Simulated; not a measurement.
# K2Cl6, PBE: a self-consistent calculation at fixed positions

Program: an electronic-structure code (development build), plane waves with its own PAW datasets. The cell is a known structure type with other elements put in, at an estimated volume. It was generated, and needn't be a real material.

## Input

Lengths are in Å, energies in eV and positions fractional. Keys for the starting density, mixing and convergence are left out.

```yaml
crystal:
  lattice:
    - [3.860416, 6.686436, 0.0]
    - [-3.860416, 6.686436, 0.0]
    - [0.0, 0.0, 4.381661]
  atoms:
    - { symbol: K, position: [0.3333, 0.3334, 0.25] }
    - { symbol: K, position: [0.6666, 0.6667, 0.75] }
    - { symbol: Cl, position: [0.3882, 0.9136, 0.25] }
    - { symbol: Cl, position: [0.0864, 0.3018, 0.75] }
    - { symbol: Cl, position: [0.6982, 0.3882, 0.25] }
    - { symbol: Cl, position: [0.6118, 0.0864, 0.75] }
    - { symbol: Cl, position: [0.9136, 0.6982, 0.25] }
    - { symbol: Cl, position: [0.3018, 0.6118, 0.75] }
kpoints:
  mp_grid: { grid: [3, 3, 4], shift: [0.0, 0.0, 0.5] }
magnetization:
  spin_polarized: false
scf:
  occupations: { method: fermi_dirac, width: 0.0359 }
  lower_state_search: "off"
hamiltonian:
  pseudopotentials: { kind: paw }
  xc: pbe
basis:
  ecutwfc: 420
```

## Result

- Free energy: -9555.8070 eV per cell, -1194.4759 eV per atom (its zero depends on the PAW datasets)
- Energy extrapolated to zero smearing: -9555.7570 eV per cell
- Valence electrons: 60
- k-points at the start of the run: 10
- Spin: not polarised

Electrons near each atom are the smooth valence density's integral over a sphere (radii in Å: K 1.40, Cl 1.28). The spheres may overlap, only waves up to 11 Å⁻¹ are summed, and the values aren't ionic charges.

| Atom | Electrons |
|---|---|
| K 1 | 7.90 |
| K 2 | 7.90 |
| Cl 3 | 5.98 |
| Cl 4 | 5.98 |
| Cl 5 | 5.98 |
| Cl 6 | 5.98 |
| Cl 7 | 5.98 |
| Cl 8 | 5.98 |

Long-wave Fourier components of the smooth valence density, as its integral over the cell times exp(-iG·r), in electrons:

| h k l | d, Å | Re | Im |
|---|---|---|---|
| 1 0 0 | 6.686 | -10.4 | 0.00 |
| 0 1 0 | 6.686 | -10.4 | 0.00 |
| 1 1 0 | 6.686 | -10.4 | 0.00 |
| 1 -1 0 | 3.860 | 1.84 | 0.01 |
| 1 2 0 | 3.860 | 1.84 | 0.00 |
| 2 1 0 | 3.860 | 1.84 | 0.00 |
| 0 1 1 | 3.665 | -3.06 | 0.00 |
| 0 1 -1 | 3.665 | 3.06 | 0.00 |
| 1 0 1 | 3.665 | -3.06 | 0.00 |
| 1 0 -1 | 3.665 | 3.06 | 0.00 |
| 1 1 1 | 3.665 | 3.06 | 0.00 |
| 1 1 -1 | 3.665 | -3.06 | 0.00 |
| 2 0 0 | 3.343 | -6.77 | 0.00 |
| 0 2 0 | 3.343 | -6.77 | 0.00 |

This state isn't known to be the ground state.
